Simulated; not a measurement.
# ReAu, r2SCAN: a self-consistent calculation at fixed positions

Program: an electronic-structure code (development build), plane waves with its own PAW datasets. The cell is a known structure type with other elements put in, at an estimated volume. It was generated, and needn't be a real material.

## Input

Lengths are in Å, energies in eV and positions fractional. Keys for the starting density, mixing and convergence are left out.

```yaml
crystal:
  lattice:
    - [3.291501, 0.0, 0.0]
    - [0.0, 3.291501, 0.0]
    - [0.0, 0.0, 3.291501]
  atoms:
    - { symbol: Re, position: [0.0, 0.0, 0.0] }
    - { symbol: Au, position: [0.5, 0.5, 0.5] }
kpoints:
  mp_grid: { grid: [6, 6, 6], shift: [0.0, 0.0, 0.0] }
magnetization:
  spin_polarized: false
scf:
  occupations: { method: fermi_dirac }
  lower_state_search: "off"
hamiltonian:
  pseudopotentials: { kind: paw }
  xc: r2scan
basis:
  ecutwfc: 500
```

## Result

- Free energy: -24042.1329 eV per cell, -12021.0664 eV per atom (its zero depends on the PAW datasets)
- Energy extrapolated to zero smearing: -24042.1031 eV per cell
- Valence electrons: 34
- k-points at the start of the run: 20
- Spin: not polarised

Electrons near each atom are the smooth valence density's integral over a sphere (radii in Å: Re 1.40, Au 1.40). The spheres may overlap, only waves up to 11 Å⁻¹ are summed, and the values aren't ionic charges.

| Atom | Electrons |
|---|---|
| Re 1 | 13.25 |
| Au 2 | 17.99 |

Long-wave Fourier components of the smooth valence density, as its integral over the cell times exp(-iG·r), in electrons:

| h k l | d, Å | Re | Im |
|---|---|---|---|
| 0 0 1 | 3.292 | -3.67 | 0.00 |
| 0 1 0 | 3.292 | -3.67 | 0.00 |
| 1 0 0 | 3.292 | -3.67 | 0.00 |
| 0 1 1 | 2.327 | 14.7 | 0.00 |
| 0 1 -1 | 2.327 | 14.7 | 0.00 |
| 1 0 1 | 2.327 | 14.7 | 0.00 |
| 1 0 -1 | 2.327 | 14.7 | 0.00 |
| 1 1 0 | 2.327 | 14.7 | 0.00 |
| 1 -1 0 | 2.327 | 14.7 | 0.00 |
| 1 1 1 | 1.900 | -2.31 | 0.00 |
| 1 1 -1 | 1.900 | -2.31 | 0.00 |
| 1 -1 1 | 1.900 | -2.31 | 0.00 |
| 1 -1 -1 | 1.900 | -2.31 | 0.00 |
| 0 0 2 | 1.646 | 7.83 | 0.00 |

This state isn't known to be the ground state.
